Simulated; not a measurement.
# Ge2BaAl2, HSE06: a self-consistent calculation at fixed positions

Program: an electronic-structure code (development build), plane waves with its own PAW datasets. The cell is a known structure type with other elements put in, at an estimated volume, with no exact symmetry. It was generated, and needn't be a real material.

## Input

Lengths are in Å, energies in eV and positions fractional. Keys for the starting density, mixing and convergence are left out.

```yaml
crystal:
  lattice:
    - [-0.05251511, 4.13840975, -0.0300033]
    - [4.24931287, -0.05251511, -0.00616454]
    - [2.10830765, 2.09117228, -6.66299765]
  atoms:
    - { symbol: Ge, position: [0.317286, 0.3408, 0.239358] }
    - { symbol: Ge, position: [0.598541, 0.619763, 0.761216] }
    - { symbol: Ba, position: [0.993567, 0.991566, 0.999894] }
    - { symbol: Al, position: [0.801324, 0.283474, 0.473203] }
    - { symbol: Al, position: [0.243011, 0.769526, 0.471925] }
kpoints:
  mp_grid: { grid: [3, 3, 2], shift: [0, 0, 0] }
magnetization:
  spin_polarized: false
scf:
  occupations: { method: fermi_dirac, width: 0.12 }
hamiltonian:
  pseudopotentials: { kind: paw }
  xc: hse06
basis:
  ecutwfc: 420
```

## Result

The hybrid ran on the mesh above. Its free energy and density were then corrected to a 5×5×3 mesh, by adding the change that a PBE run showed between the two meshes.

- Free energy: -15622.7918 eV per cell, -3124.5584 eV per atom (its zero depends on the PAW datasets)
- Valence electrons: 44
- k-points at the start of the run: 10
- Spin: not polarised

Electrons near each atom are the smooth valence density's integral over a sphere (radii in Å: Ge 1.40, Ba 1.40, Al 1.40). The spheres may overlap, only waves up to 11 Å⁻¹ are summed, and the values aren't ionic charges.

| Atom | Electrons |
|---|---|
| Ge 1 | 13.20 |
| Ge 2 | 12.87 |
| Ba 3 | 7.38 |
| Al 4 | 2.06 |
| Al 5 | 1.98 |

Long-wave Fourier components of the smooth valence density, as its integral over the cell times exp(-iG·r), in electrons:

| h k l | d, Å | Re | Im |
|---|---|---|---|
| 0 0 1 | 6.644 | 5.23 | -0.72 |
| 0 1 1 | 4.050 | -12.8 | -1.93 |
| 0 1 0 | 4.043 | -9.16 | -1.52 |
| 1 0 1 | 3.966 | -12.9 | -4.54 |
| 1 0 0 | 3.934 | -8.10 | -3.56 |
| 0 0 2 | 3.322 | -15.1 | 0.52 |
| 0 1 2 | 3.071 | 13.9 | 1.51 |
| 0 1 -1 | 3.061 | 17.7 | 1.91 |
| 1 0 2 | 3.046 | 13.6 | 2.88 |
| 1 -1 0 | 3.002 | 21.7 | 2.68 |
| 1 0 -1 | 3.002 | 16.9 | 3.93 |
| 1 1 1 | 2.927 | 19.5 | 7.43 |
| 1 -1 1 | 2.744 | 4.80 | 0.23 |
| 1 -1 -1 | 2.727 | 4.39 | 0.07 |

This state isn't known to be the ground state.
